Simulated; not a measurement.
# Al2HgS4, BLYP: a self-consistent calculation at fixed positions

Program: an electronic-structure code (development build), plane waves with its own PAW datasets. The cell is a known structure type with other elements put in, at an estimated volume, with no exact symmetry. It was generated, and needn't be a real material.

## Input

Lengths are in Å, energies in eV and positions fractional. Keys for the starting density, mixing and convergence are left out.

```yaml
crystal:
  lattice:
    - [0.02261652, 5.69505475, -0.07461269]
    - [5.57253996, 0.02261652, -0.12027314]
    - [2.91072973, 2.92902991, -5.23037069]
  atoms:
    - { symbol: Al, position: [0.784571, 0.267829, 0.48069] }
    - { symbol: Hg, position: [0.986366, 0.990573, 0.01825] }
    - { symbol: S, position: [0.437318, 0.386218, 0.725377] }
    - { symbol: S, position: [0.610315, 0.14752, 0.248671] }
    - { symbol: S, position: [0.836722, 0.852465, 0.711393] }
    - { symbol: S, position: [0.155904, 0.615905, 0.267156] }
    - { symbol: Al, position: [0.482126, 0.502738, 0.985888] }
kpoints:
  mp_grid: { grid: [4, 4, 4], shift: [0.0, 0.5, 0.0] }
magnetization:
  spin_polarized: false
scf:
  occupations: { method: fermi_dirac }
  lower_state_search: "off"
hamiltonian:
  pseudopotentials: { kind: paw }
  xc: blyp
basis:
  ecutwfc: 420
```

## Result

- Free energy: -18554.4469 eV per cell, -2650.6353 eV per atom (its zero depends on the PAW datasets)
- Energy extrapolated to zero smearing: -18554.4469 eV per cell
- Valence electrons: 50
- k-points at the start of the run: 32
- Spin: not polarised

Electrons near each atom are the smooth valence density's integral over a sphere (radii in Å: Al 1.40, Hg 1.40, S 1.32). The spheres may overlap, only waves up to 11 Å⁻¹ are summed, and the values aren't ionic charges.

| Atom | Electrons |
|---|---|
| Al 1 | 2.38 |
| Hg 2 | 18.57 |
| S 3 | 5.48 |
| S 4 | 5.39 |
| S 5 | 5.48 |
| S 6 | 5.43 |
| Al 7 | 2.52 |

Long-wave Fourier components of the smooth valence density, as its integral over the cell times exp(-iG·r), in electrons:

| h k l | d, Å | Re | Im |
|---|---|---|---|
| 0 0 1 | 5.128 | 14.3 | -1.99 |
| 1 0 1 | 5.035 | 11.8 | -3.36 |
| 0 1 1 | 4.985 | 14.0 | -0.43 |
| 1 0 0 | 4.923 | 12.4 | 3.99 |
| 0 1 0 | 4.807 | 13.4 | -0.32 |
| 1 1 1 | 3.995 | 15.7 | -1.30 |
| 1 -1 0 | 3.967 | 14.9 | -0.12 |
| 1 1 2 | 3.231 | 15.1 | -11.9 |
| 1 -1 -1 | 3.157 | 12.5 | -9.53 |
| 1 -1 1 | 3.119 | 13.7 | 9.89 |
| 1 1 0 | 3.078 | 14.3 | 12.4 |
| 0 1 2 | 2.971 | 12.8 | -2.90 |
| 1 0 2 | 2.966 | 14.7 | -1.70 |
| 1 0 -1 | 2.897 | 12.9 | 2.58 |

This state isn't known to be the ground state.
